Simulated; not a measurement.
# Sr4Fe8As8, a composed functional: a self-consistent calculation at fixed positions

Program: an electronic-structure code (development build), plane waves with its own PAW datasets. The cell is disordered. It was generated, and needn't be a real material.

## Input

Lengths are in Å, energies in eV and positions fractional. Keys for the starting density, mixing and convergence are left out.

```yaml
crystal:
  lattice:
    - [7.27792, -0.570477, -0.976715]
    - [-0.076026, 7.865107, -0.578366]
    - [1.003304, 0.049173, 6.898906]
  atoms:
    - { symbol: Sr, position: [0.606458, 0.469077, 0.508486] }
    - { symbol: Sr, position: [0.145503, 0.912297, 0.136685] }
    - { symbol: Sr, position: [0.077827, 0.504566, 0.041296] }
    - { symbol: Sr, position: [0.598217, 0.969018, 0.110085] }
    - { symbol: Fe, position: [0.411577, 0.169168, 0.826779] }
    - { symbol: Fe, position: [0.605616, 0.850314, 0.512647] }
    - { symbol: Fe, position: [0.437376, 0.375893, 0.128294] }
    - { symbol: Fe, position: [0.722869, 0.152419, 0.660702] }
    - { symbol: Fe, position: [0.957562, 0.151454, 0.925258] }
    - { symbol: Fe, position: [0.366895, 0.070231, 0.465808] }
    - { symbol: Fe, position: [0.154623, 0.319506, 0.666021] }
    - { symbol: Fe, position: [0.827599, 0.817429, 0.796068] }
    - { symbol: As, position: [0.707388, 0.423494, 0.905096] }
    - { symbol: As, position: [0.27617, 0.73023, 0.514066] }
    - { symbol: As, position: [0.805225, 0.70665, 0.261694] }
    - { symbol: As, position: [0.15773, 0.257342, 0.308806] }
    - { symbol: As, position: [0.931124, 0.971258, 0.474698] }
    - { symbol: As, position: [0.831465, 0.264823, 0.247736] }
    - { symbol: As, position: [0.458866, 0.667852, 0.832376] }
    - { symbol: As, position: [0.15439, 0.955387, 0.725466] }
kpoints:
  mp_grid: { grid: [3, 3, 3], shift: [0.5, 0.0, 0.5] }
magnetization:
  spin_polarized: false
scf:
  occupations: { method: fermi_dirac, width: 0.0872 }
  lower_state_search: "off"
hamiltonian:
  pseudopotentials: { kind: paw }
  xc: { exchange: r2scan, correlation: pbe }
basis:
  ecutwfc: 500
```

## Result

- Free energy: -88996.3270 eV per cell, -4449.8163 eV per atom (its zero depends on the PAW datasets)
- Energy extrapolated to zero smearing: -88995.9559 eV per cell
- Valence electrons: 288
- k-points at the start of the run: 14
- Spin: not polarised

Electrons near each atom are the smooth valence density's integral over a sphere (radii in Å: Sr 1.40, Fe 1.40, As 1.40). The spheres may overlap, only waves up to 11 Å⁻¹ are summed, and the values aren't ionic charges.

| Atom | Electrons |
|---|---|
| Sr 1 | 8.20 |
| Sr 2 | 8.24 |
| Sr 3 | 8.21 |
| Sr 4 | 8.19 |
| Fe 5 | 15.44 |
| Fe 6 | 15.63 |
| Fe 7 | 15.37 |
| Fe 8 | 15.49 |
| Fe 9 | 15.55 |
| Fe 10 | 15.52 |
| Fe 11 | 15.25 |
| Fe 12 | 15.27 |
| As 13 | 14.05 |
| As 14 | 14.04 |
| As 15 | 14.15 |
| As 16 | 14.30 |
| As 17 | 14.27 |
| As 18 | 14.15 |
| As 19 | 13.98 |
| As 20 | 14.37 |

Long-wave Fourier components of the smooth valence density, as its integral over the cell times exp(-iG·r), in electrons:

| h k l | d, Å | Re | Im |
|---|---|---|---|
| 0 1 0 | 7.846 | 35.7 | -26.5 |
| 1 0 0 | 7.343 | -1.90 | 7.71 |
| 0 0 1 | 6.956 | -15.4 | 25.6 |
| 1 -1 0 | 5.579 | 31.9 | 7.32 |
| 0 1 -1 | 5.385 | -28.5 | -36.4 |
| 1 1 0 | 5.168 | 2.73 | -11.7 |
| 1 0 1 | 5.063 | 8.28 | 2.98 |
| 0 1 1 | 5.042 | -35.8 | -0.49 |
| 1 0 -1 | 5.037 | 1.79 | 21.2 |
| 1 -1 1 | 4.465 | 0.95 | -10.5 |
| 1 -1 -1 | 4.247 | 8.69 | -13.0 |
| 1 1 -1 | 4.230 | 12.1 | -10.9 |
| 1 1 1 | 4.071 | 12.8 | 17.7 |
| 0 2 0 | 3.923 | -30.9 | 13.3 |

This state isn't known to be the ground state.
